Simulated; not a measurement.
# Na4Sb4O12, PBE: a self-consistent calculation at fixed positions

Program: an electronic-structure code (development build), plane waves with its own PAW datasets. The cell is a slab in vacuum. It was generated, and needn't be a real material.

## Input

Lengths are in Å, energies in eV and positions fractional. Keys for the starting density, mixing and convergence are left out.

```yaml
crystal:
  lattice:
    - [5.385873, 0.0, 0.0]
    - [-2.69272, -5.618844, 0.0]
    - [0.0, 0.0, 21.321817]
  atoms:
    - { symbol: Na, position: [0.969402, 0.718042, 0.195693] }
    - { symbol: Na, position: [0.366742, 0.466812, 0.408497] }
    - { symbol: Na, position: [0.599348, 0.949915, 0.140796] }
    - { symbol: Na, position: [0.979872, 0.6969, 0.347874] }
    - { symbol: Sb, position: [0.859691, 0.444258, 0.013762] }
    - { symbol: Sb, position: [0.242751, 0.241151, 0.231431] }
    - { symbol: Sb, position: [0.326652, 0.406096, 0.093882] }
    - { symbol: Sb, position: [0.744581, 0.180133, 0.301007] }
    - { symbol: O, position: [0.97142, 0.266078, 0.066626] }
    - { symbol: O, position: [0.334094, 0.978056, 0.278687] }
    - { symbol: O, position: [0.488665, 0.295044, 0.021493] }
    - { symbol: O, position: [0.905146, 0.07844, 0.225164] }
    - { symbol: O, position: [0.290481, 0.140909, 0.157329] }
    - { symbol: O, position: [0.68353, 0.89968, 0.357459] }
    - { symbol: O, position: [0.277522, 0.680608, 0.046828] }
    - { symbol: O, position: [0.674252, 0.441834, 0.258293] }
    - { symbol: O, position: [0.71138, 0.596182, 0.100907] }
    - { symbol: O, position: [0.127942, 0.361557, 0.302319] }
    - { symbol: O, position: [0.276562, 0.521485, 0.170832] }
    - { symbol: O, position: [0.665003, 0.284383, 0.387601] }
kpoints:
  mp_grid: { grid: [4, 3, 1], shift: [0.5, 0.0, 0.0] }
magnetization:
  spin_polarized: false
scf:
  occupations: { method: fermi_dirac }
  lower_state_search: "off"
hamiltonian:
  pseudopotentials: { kind: paw }
  xc: pbe
basis:
  ecutwfc: 420
```

## Result

- Free energy: -38683.0631 eV per cell, -1934.1532 eV per atom (its zero depends on the PAW datasets)
- Energy extrapolated to zero smearing: -38682.8875 eV per cell
- Valence electrons: 168
- k-points at the start of the run: 6
- Spin: not polarised

Electrons near each atom are the smooth valence density's integral over a sphere (radii in Å: Na 1.40, Sb 1.40, O 0.95). The spheres may overlap, only waves up to 11 Å⁻¹ are summed, and the values aren't ionic charges.

| Atom | Electrons |
|---|---|
| Na 1 | 8.38 |
| Na 2 | 8.15 |
| Na 3 | 8.26 |
| Na 4 | 8.25 |
| Sb 5 | 13.70 |
| Sb 6 | 14.98 |
| Sb 7 | 14.36 |
| Sb 8 | 13.83 |
| O 9 | 5.92 |
| O 10 | 5.64 |
| O 11 | 5.80 |
| O 12 | 6.03 |
| O 13 | 5.90 |
| O 14 | 5.49 |
| O 15 | 5.54 |
| O 16 | 5.65 |
| O 17 | 5.68 |
| O 18 | 5.86 |
| O 19 | 5.80 |
| O 20 | 5.50 |

Long-wave Fourier components of the smooth valence density, as its integral over the cell times exp(-iG·r), in electrons:

| h k l | d, Å | Re | Im |
|---|---|---|---|
| 0 0 1 | 21.322 | 37.6 | -116 |
| 0 0 2 | 10.661 | -24.9 | -17.3 |
| 0 0 3 | 7.107 | 23.2 | -13.1 |
| 0 1 0 | 5.619 | -26.2 | -34.8 |
| 0 1 1 | 5.433 | -42.1 | -3.90 |
| 0 1 -1 | 5.433 | 4.87 | -12.5 |
| 0 0 4 | 5.330 | 0.72 | -22.2 |
| 0 1 2 | 4.971 | -28.3 | 13.9 |
| 0 1 -2 | 4.971 | -27.6 | 0.03 |
| 1 0 0 | 4.857 | -0.77 | -1.13 |
| 1 -1 0 | 4.857 | 1.84 | 2.26 |
| 1 0 1 | 4.736 | -1.98 | -8.69 |
| 1 0 -1 | 4.736 | 5.02 | -6.21 |
| 1 -1 1 | 4.736 | 4.34 | -8.06 |

This state isn't known to be the ground state.
